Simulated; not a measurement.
# WCuO3, r2SCAN: a self-consistent calculation at fixed positions

Program: an electronic-structure code (development build), plane waves with its own PAW datasets. The cell is a known structure type with other elements put in, at an estimated volume. It was generated, and needn't be a real material.

## Input

Lengths are in Å, energies in eV and positions fractional. Keys for the starting density, mixing and convergence are left out.

```yaml
crystal:
  lattice:
    - [3.45505361, 0.0, 0.0]
    - [0.0, 3.45505361, 0.0]
    - [0.0, 0.0, 4.2636205]
  atoms:
    - { symbol: W, position: [0.0, 0.0, 0.0] }
    - { symbol: Cu, position: [0.5, 0.5, 0.5674] }
    - { symbol: O, position: [0.5, 0.5, 0.2102] }
    - { symbol: O, position: [0.5, 0.0, 0.6915] }
    - { symbol: O, position: [0.0, 0.5, 0.6915] }
kpoints:
  mp_grid: { grid: [5, 5, 4], shift: [0.5, 0.5, 0.0] }
magnetization:
  spin_polarized: false
scf:
  occupations: { method: methfessel_paxton, width: 0.1178 }
  lower_state_search: "off"
hamiltonian:
  pseudopotentials: { kind: paw }
  xc: r2scan
basis:
  ecutwfc: 500
```

## Result

- Free energy: -18725.8054 eV per cell, -3745.1611 eV per atom (its zero depends on the PAW datasets)
- Energy extrapolated to zero smearing: -18725.8052 eV per cell
- Valence electrons: 51
- k-points at the start of the run: 18
- Spin: not polarised

Electrons near each atom are the smooth valence density's integral over a sphere (radii in Å: W 1.40, Cu 1.40, O 0.95). The spheres may overlap, only waves up to 11 Å⁻¹ are summed, and the values aren't ionic charges.

| Atom | Electrons |
|---|---|
| W 1 | 12.11 |
| Cu 2 | 21.87 |
| O 3 | 5.91 |
| O 4 | 5.82 |
| O 5 | 5.82 |

Long-wave Fourier components of the smooth valence density, as its integral over the cell times exp(-iG·r), in electrons:

| h k l | d, Å | Re | Im |
|---|---|---|---|
| 0 0 1 | 4.264 | -7.64 | 11.5 |
| 0 1 0 | 3.455 | -11.8 | 0.00 |
| 1 0 0 | 3.455 | -11.8 | 0.00 |
| 0 1 1 | 2.684 | 17.8 | -1.57 |
| 0 1 -1 | 2.684 | 17.8 | 1.57 |
| 1 0 1 | 2.684 | 17.8 | -1.57 |
| 1 0 -1 | 2.684 | 17.8 | 1.57 |
| 1 1 0 | 2.443 | 15.0 | 0.00 |
| 1 -1 0 | 2.443 | 15.0 | 0.00 |
| 0 0 2 | 2.132 | 4.63 | -14.8 |
| 1 1 1 | 2.120 | -3.21 | -4.41 |
| 1 1 -1 | 2.120 | -3.21 | 4.41 |
| 1 -1 1 | 2.120 | -3.21 | -4.41 |
| 1 -1 -1 | 2.120 | -3.21 | 4.41 |

This state isn't known to be the ground state.
